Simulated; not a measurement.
# S8Zn2In4, PBE: a self-consistent calculation at fixed positions

Program: an electronic-structure code (development build), plane waves with its own PAW datasets. The cell matches entry 7221365 of the Crystallography Open Database, at 0.980 times its volume per atom.

## Input

Lengths are in Å, energies in eV and positions fractional. Keys for the starting density, mixing and convergence are left out.

```yaml
crystal:
  lattice:
    - [0.0, 5.259372, 5.259372]
    - [5.259372, 0.0, 5.259372]
    - [5.259372, 5.259372, 0.0]
  atoms:
    - { symbol: S, position: [0.383, 0.383, 0.383] }
    - { symbol: S, position: [0.399, 0.867, 0.867] }
    - { symbol: S, position: [0.383, 0.383, 0.851] }
    - { symbol: S, position: [0.867, 0.399, 0.867] }
    - { symbol: S, position: [0.851, 0.383, 0.383] }
    - { symbol: S, position: [0.867, 0.867, 0.867] }
    - { symbol: S, position: [0.383, 0.851, 0.383] }
    - { symbol: S, position: [0.867, 0.867, 0.399] }
    - { symbol: Zn, position: [0.5, 0.5, 0.5] }
    - { symbol: Zn, position: [0.75, 0.75, 0.75] }
    - { symbol: In, position: [0.125, 0.125, 0.125] }
    - { symbol: In, position: [0.625, 0.125, 0.125] }
    - { symbol: In, position: [0.125, 0.125, 0.625] }
    - { symbol: In, position: [0.125, 0.625, 0.125] }
kpoints:
  mp_grid: { grid: [3, 3, 3], shift: [0.0, 0.0, 0.0] }
magnetization:
  spin_polarized: false
scf:
  occupations: { method: fermi_dirac }
  lower_state_search: "off"
hamiltonian:
  pseudopotentials: { kind: paw }
  xc: pbe
basis:
  ecutwfc: 420
```

## Result

- Free energy: -36251.3655 eV per cell, -2589.3833 eV per atom (its zero depends on the PAW datasets)
- Energy extrapolated to zero smearing: -36251.3581 eV per cell
- Valence electrons: 124
- k-points at the start of the run: 4
- Spin: not polarised

Electrons near each atom are the smooth valence density's integral over a sphere (radii in Å: S 1.32, Zn 1.40, In 1.40). The spheres may overlap, only waves up to 11 Å⁻¹ are summed, and the values aren't ionic charges.

| Atom | Electrons |
|---|---|
| S 1 | 5.42 |
| S 2 | 5.42 |
| S 3 | 5.42 |
| S 4 | 5.42 |
| S 5 | 5.42 |
| S 6 | 5.42 |
| S 7 | 5.42 |
| S 8 | 5.42 |
| Zn 9 | 12.18 |
| Zn 10 | 12.18 |
| In 11 | 11.28 |
| In 12 | 11.28 |
| In 13 | 11.28 |
| In 14 | 11.28 |

Long-wave Fourier components of the smooth valence density, as its integral over the cell times exp(-iG·r), in electrons:

| h k l | d, Å | Re | Im |
|---|---|---|---|
| 0 0 1 | 6.073 | 2.70 | -2.70 |
| 0 1 0 | 6.073 | 2.70 | -2.70 |
| 1 0 0 | 6.073 | 2.70 | -2.70 |
| 1 1 1 | 6.073 | 2.70 | 2.70 |
| 0 1 -1 | 3.719 | 18.6 | 0.00 |
| 1 0 -1 | 3.719 | 18.6 | 0.00 |
| 1 1 2 | 3.719 | 18.6 | 0.00 |
| 1 2 1 | 3.719 | 18.6 | 0.00 |
| 1 -1 0 | 3.719 | 18.6 | 0.00 |
| 2 1 1 | 3.719 | 18.6 | 0.00 |
| 0 1 2 | 3.171 | -20.2 | -20.2 |
| 0 2 1 | 3.171 | -20.2 | -20.2 |
| 1 0 2 | 3.171 | -20.2 | -20.2 |
| 1 1 -1 | 3.171 | -20.2 | 20.2 |

This state isn't known to be the ground state.
